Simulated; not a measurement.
# Rh3B2Er, r2SCAN: a self-consistent calculation at fixed positions

Program: an electronic-structure code (development build), plane waves with its own PAW datasets. The cell is strained, with displaced atoms. It was generated, and needn't be a real material.

## Input

Lengths are in Å, energies in eV and positions fractional. Keys for the starting density, mixing and convergence are left out.

```yaml
crystal:
  lattice:
    - [5.431322, 0.046485, -0.029438]
    - [2.675383, -4.878528, 0.035206]
    - [0.066326, 0.03378, -3.209956]
  atoms:
    - { symbol: Rh, position: [0.544488, 0.48312, 0.403897] }
    - { symbol: Rh, position: [0.015663, 0.473787, 0.501257] }
    - { symbol: B, position: [0.329859, 0.298957, 0.974019] }
    - { symbol: B, position: [0.651041, 0.691294, 0.982446] }
    - { symbol: Er, position: [0.003362, 0.004662, 0.033533] }
    - { symbol: Rh, position: [0.518318, 0.001476, 0.446813] }
kpoints:
  mp_grid: { grid: [4, 4, 6], shift: [0.0, 0.5, 0.5] }
magnetization:
  spin_polarized: false
scf:
  occupations: { method: fermi_dirac }
  lower_state_search: standard
hamiltonian:
  pseudopotentials: { kind: paw }
  xc: r2scan
basis:
  ecutwfc: 500
```

## Result

- Free energy: -31658.9844 eV per cell, -5276.4974 eV per atom (its zero depends on the PAW datasets)
- Energy extrapolated to zero smearing: -31658.7653 eV per cell
- Valence electrons: 79
- k-points at the start of the run: 48
- Spin: not polarised

Electrons near each atom are the smooth valence density's integral over a sphere (radii in Å: Rh 1.40, B 1.15, Er 1.40). The spheres may overlap, only waves up to 11 Å⁻¹ are summed, and the values aren't ionic charges.

| Atom | Electrons |
|---|---|
| Rh 1 | 16.49 |
| Rh 2 | 16.47 |
| B 3 | 2.83 |
| B 4 | 2.90 |
| Er 5 | 19.98 |
| Rh 6 | 16.61 |

Long-wave Fourier components of the smooth valence density, as its integral over the cell times exp(-iG·r), in electrons:

| h k l | d, Å | Re | Im |
|---|---|---|---|
| 0 1 0 | 4.901 | 2.93 | -4.56 |
| 1 0 0 | 4.782 | 2.38 | 3.58 |
| 1 1 0 | 4.717 | 1.36 | -2.78 |
| 0 0 1 | 3.209 | -13.5 | -12.9 |
| 1 -1 0 | 2.820 | 5.62 | 0.18 |
| 1 2 0 | 2.779 | 5.57 | 3.50 |
| 2 1 0 | 2.715 | 6.47 | 1.75 |
| 0 1 -1 | 2.710 | 21.5 | 2.86 |
| 1 0 1 | 2.706 | 21.1 | 3.01 |
| 1 1 1 | 2.669 | 21.9 | -5.25 |
| 0 1 1 | 2.660 | 20.0 | 1.40 |
| 1 1 -1 | 2.638 | 23.1 | 5.39 |
| 1 0 -1 | 2.625 | 16.9 | -8.04 |
| 0 2 0 | 2.450 | 36.7 | 3.65 |

This state isn't known to be the ground state.
